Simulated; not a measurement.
# RbSbSe2, r2SCAN: a self-consistent calculation at fixed positions

Program: an electronic-structure code (development build), plane waves with its own PAW datasets. The cell is a known structure type with other elements put in, at an estimated volume, with no exact symmetry. It was generated, and needn't be a real material.

## Input

Lengths are in Å, energies in eV and positions fractional. Keys for the starting density, mixing and convergence are left out.

```yaml
crystal:
  lattice:
    - [4.19122717, -0.10627921, -0.02800386]
    - [-2.18765374, 3.70430911, 0.07438791]
    - [-2.17670279, 1.39570957, 7.75300608]
  atoms:
    - { symbol: Rb, position: [0.53791, 0.50695, 0.501642] }
    - { symbol: Sb, position: [0.968518, 0.957552, 0.004109] }
    - { symbol: Se, position: [0.204898, 0.784071, 0.689642] }
    - { symbol: Se, position: [0.822147, 0.332367, 0.250672] }
kpoints:
  mp_grid: { grid: [5, 5, 3], shift: [0.5, 0.5, 0.5] }
magnetization:
  spin_polarized: false
scf:
  occupations: { method: fermi_dirac, width: 0.0366 }
  lower_state_search: "off"
hamiltonian:
  pseudopotentials: { kind: paw }
  xc: r2scan
basis:
  ecutwfc: 500
```

## Result

- Free energy: -20733.2923 eV per cell, -5183.3231 eV per atom (its zero depends on the PAW datasets)
- Energy extrapolated to zero smearing: -20733.2923 eV per cell
- Valence electrons: 56
- k-points at the start of the run: 38
- Spin: not polarised

Electrons near each atom are the smooth valence density's integral over a sphere (radii in Å: Rb 1.40, Sb 1.40, Se 1.40). The spheres may overlap, only waves up to 11 Å⁻¹ are summed, and the values aren't ionic charges.

| Atom | Electrons |
|---|---|
| Rb 1 | 7.68 |
| Sb 2 | 12.67 |
| Se 3 | 14.99 |
| Se 4 | 14.95 |

Long-wave Fourier components of the smooth valence density, as the integral over the cell of the density times exp(-iG·r), in electrons:

| h k l | d, Å | Re | Im |
|---|---|---|---|
| 0 0 1 | 7.715 | 0.06 | -1.24 |
| 0 0 2 | 3.858 | -5.92 | -9.19 |
| 1 -1 -1 | 3.681 | 4.37 | 0.51 |
| 0 1 0 | 3.584 | 1.07 | 4.10 |
| 1 0 0 | 3.517 | 13.4 | 2.30 |
| 0 1 1 | 3.510 | -7.64 | 6.06 |
| 1 -1 0 | 3.507 | -7.76 | -8.09 |
| 1 0 -1 | 3.393 | -8.17 | 7.22 |
| 1 -1 -2 | 3.164 | 35.7 | -3.03 |
| 0 1 -1 | 3.041 | 31.4 | -9.23 |
| 1 0 1 | 3.037 | 31.3 | 2.45 |
| 0 1 2 | 2.910 | 15.2 | 2.13 |
| 1 -1 1 | 2.859 | 12.0 | 3.77 |
| 1 0 -2 | 2.812 | 4.58 | 2.75 |

This state isn't known to be the ground state.
